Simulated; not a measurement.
# Si6C10, PBE: a self-consistent calculation at fixed positions

Program: an electronic-structure code (development build), plane waves with its own PAW datasets. The cell is a known structure type with other elements put in, then strained and with its atoms displaced. It was generated, and needn't be a real material.

## Input

Lengths are in Å, energies in eV and positions fractional. Keys for the starting density, mixing and convergence are left out.

```yaml
crystal:
  lattice:
    - [0.042782, 5.58636, 0.050675]
    - [5.458341, 0.042782, -0.016094]
    - [2.765117, 2.768739, -4.981163]
  atoms:
    - { symbol: Si, position: [0.218506, 0.233015, 0.560784] }
    - { symbol: Si, position: [0.7305, 0.7262, 0.532022] }
    - { symbol: C, position: [0.77203, 0.376847, 0.704666] }
    - { symbol: C, position: [0.31109, 0.495673, 0.710736] }
    - { symbol: C, position: [0.531299, 0.002689, 0.660737] }
    - { symbol: C, position: [0.974174, 0.762777, 0.697054] }
    - { symbol: C, position: [0.691494, 0.470977, 0.307005] }
    - { symbol: C, position: [0.207387, 0.703644, 0.293823] }
    - { symbol: C, position: [0.006761, 0.178857, 0.302206] }
    - { symbol: C, position: [0.55299, 0.005673, 0.285556] }
    - { symbol: C, position: [0.037394, 0.003689, 0.966155] }
    - { symbol: C, position: [0.521054, 0.512294, 0.014561] }
    - { symbol: Si, position: [0.870002, 0.363575, 0.018388] }
    - { symbol: Si, position: [0.384046, 0.076079, 0.012328] }
    - { symbol: Si, position: [0.153843, 0.66356, 0.965089] }
    - { symbol: Si, position: [0.597642, 0.845655, 0.01871] }
kpoints:
  mp_grid: { grid: [4, 4, 4], shift: [0.0, 0.5, 0.0] }
magnetization:
  spin_polarized: false
scf:
  occupations: { method: fermi_dirac }
  lower_state_search: "off"
hamiltonian:
  pseudopotentials: { kind: paw }
  xc: pbe
basis:
  ecutwfc: 420
```

## Result

- Free energy: -6281.8090 eV per cell, -392.6131 eV per atom (its zero depends on the PAW datasets)
- Energy extrapolated to zero smearing: -6281.6893 eV per cell
- Valence electrons: 64
- k-points at the start of the run: 32
- Spin: not polarised

Electrons near each atom are the smooth valence density's integral over a sphere (radii in Å: Si 1.40, C 1.06). The spheres may overlap, only waves up to 11 Å⁻¹ are summed, and the values aren't ionic charges.

| Atom | Electrons |
|---|---|
| Si 1 | 3.34 |
| Si 2 | 4.05 |
| C 3 | 3.64 |
| C 4 | 3.55 |
| C 5 | 3.54 |
| C 6 | 3.53 |
| C 7 | 3.45 |
| C 8 | 3.64 |
| C 9 | 3.36 |
| C 10 | 3.51 |
| C 11 | 3.72 |
| C 12 | 3.63 |
| Si 13 | 4.48 |
| Si 14 | 4.66 |
| Si 15 | 4.18 |
| Si 16 | 4.77 |

Long-wave Fourier components of the smooth valence density, as its integral over the cell times exp(-iG·r), in electrons:

| h k l | d, Å | Re | Im |
|---|---|---|---|
| 0 0 1 | 4.998 | 3.30 | 1.24 |
| 1 0 0 | 4.914 | -1.56 | 1.41 |
| 1 0 1 | 4.838 | 0.32 | -0.61 |
| 0 1 1 | 4.803 | -0.50 | -1.32 |
| 0 1 0 | 4.778 | -0.88 | 1.61 |
| 1 1 1 | 3.934 | -0.11 | -4.21 |
| 1 -1 0 | 3.873 | -2.14 | -1.30 |
| 1 1 0 | 3.104 | 2.56 | -1.54 |
| 1 -1 -1 | 3.087 | 0.03 | -1.87 |
| 1 1 2 | 3.079 | 1.33 | 1.29 |
| 1 -1 1 | 3.037 | 3.61 | 1.33 |
| 1 0 -1 | 2.885 | -0.24 | -1.95 |
| 0 1 2 | 2.852 | 1.98 | 1.09 |
| 1 0 2 | 2.839 | 0.36 | 1.76 |

This state isn't known to be the ground state.
